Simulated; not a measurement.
# Tl4Cl4, PBE: a self-consistent calculation at fixed positions

Program: an electronic-structure code (development build), plane waves with its own PAW datasets. The cell is strained, with displaced atoms. It was generated, and needn't be a real material.

## Input

Lengths are in Å, energies in eV and positions fractional. Keys for the starting density, mixing and convergence are left out.

```yaml
crystal:
  lattice:
    - [7.708309, 3.900388, 0.034843]
    - [0.029434, 7.741908, -0.015529]
    - [0.021304, -0.007765, 3.827796]
  atoms:
    - { symbol: Tl, position: [0.954387, 0.032431, 0.025085] }
    - { symbol: Tl, position: [0.040497, 0.543242, 0.969482] }
    - { symbol: Tl, position: [0.478685, 0.297919, 0.104546] }
    - { symbol: Tl, position: [0.5143, 0.737813, 0.949068] }
    - { symbol: Cl, position: [0.260655, 0.061567, 0.506063] }
    - { symbol: Cl, position: [0.294141, 0.629895, 0.514795] }
    - { symbol: Cl, position: [0.757921, 0.407926, 0.45775] }
    - { symbol: Cl, position: [0.752002, 0.902018, 0.522455] }
kpoints:
  mp_grid: { grid: [3, 3, 5], shift: [0.5, 0.0, 0.0] }
magnetization:
  spin_polarized: false
scf:
  occupations: { method: fermi_dirac }
  lower_state_search: "off"
hamiltonian:
  pseudopotentials: { kind: paw }
  xc: pbe
basis:
  ecutwfc: 420
```

## Result

- Free energy: -50101.6473 eV per cell, -6262.7059 eV per atom (its zero depends on the PAW datasets)
- Energy extrapolated to zero smearing: -50101.6473 eV per cell
- Valence electrons: 80
- k-points at the start of the run: 23
- Spin: not polarised

Electrons near each atom are the smooth valence density's integral over a sphere (radii in Å: Tl 1.40, Cl 1.28). The spheres may overlap, only waves up to 11 Å⁻¹ are summed, and the values aren't ionic charges.

| Atom | Electrons |
|---|---|
| Tl 1 | 11.14 |
| Tl 2 | 11.10 |
| Tl 3 | 11.15 |
| Tl 4 | 11.17 |
| Cl 5 | 6.16 |
| Cl 6 | 6.21 |
| Cl 7 | 6.17 |
| Cl 8 | 6.17 |

Long-wave Fourier components of the smooth valence density, as its integral over the cell times exp(-iG·r), in electrons:

| h k l | d, Å | Re | Im |
|---|---|---|---|
| 1 0 0 | 7.693 | -2.51 | 0.12 |
| 1 1 0 | 6.937 | 5.59 | 3.28 |
| 0 1 0 | 6.894 | -2.50 | 3.57 |
| 2 1 0 | 4.291 | -0.38 | 6.89 |
| 1 -1 0 | 4.261 | 3.42 | 4.40 |
| 1 2 0 | 3.871 | 14.2 | -8.37 |
| 2 0 0 | 3.846 | 13.4 | 4.86 |
| 0 0 1 | 3.828 | 13.3 | -2.20 |
| 2 2 0 | 3.469 | -7.52 | -3.56 |
| 0 2 0 | 3.447 | 5.58 | -3.26 |
| 1 0 1 | 3.442 | 3.34 | 2.47 |
| 1 0 -1 | 3.412 | 1.49 | -2.28 |
| 0 1 -1 | 3.359 | 5.45 | 0.51 |
| 1 1 1 | 3.353 | 5.39 | 1.13 |

This state isn't known to be the ground state.
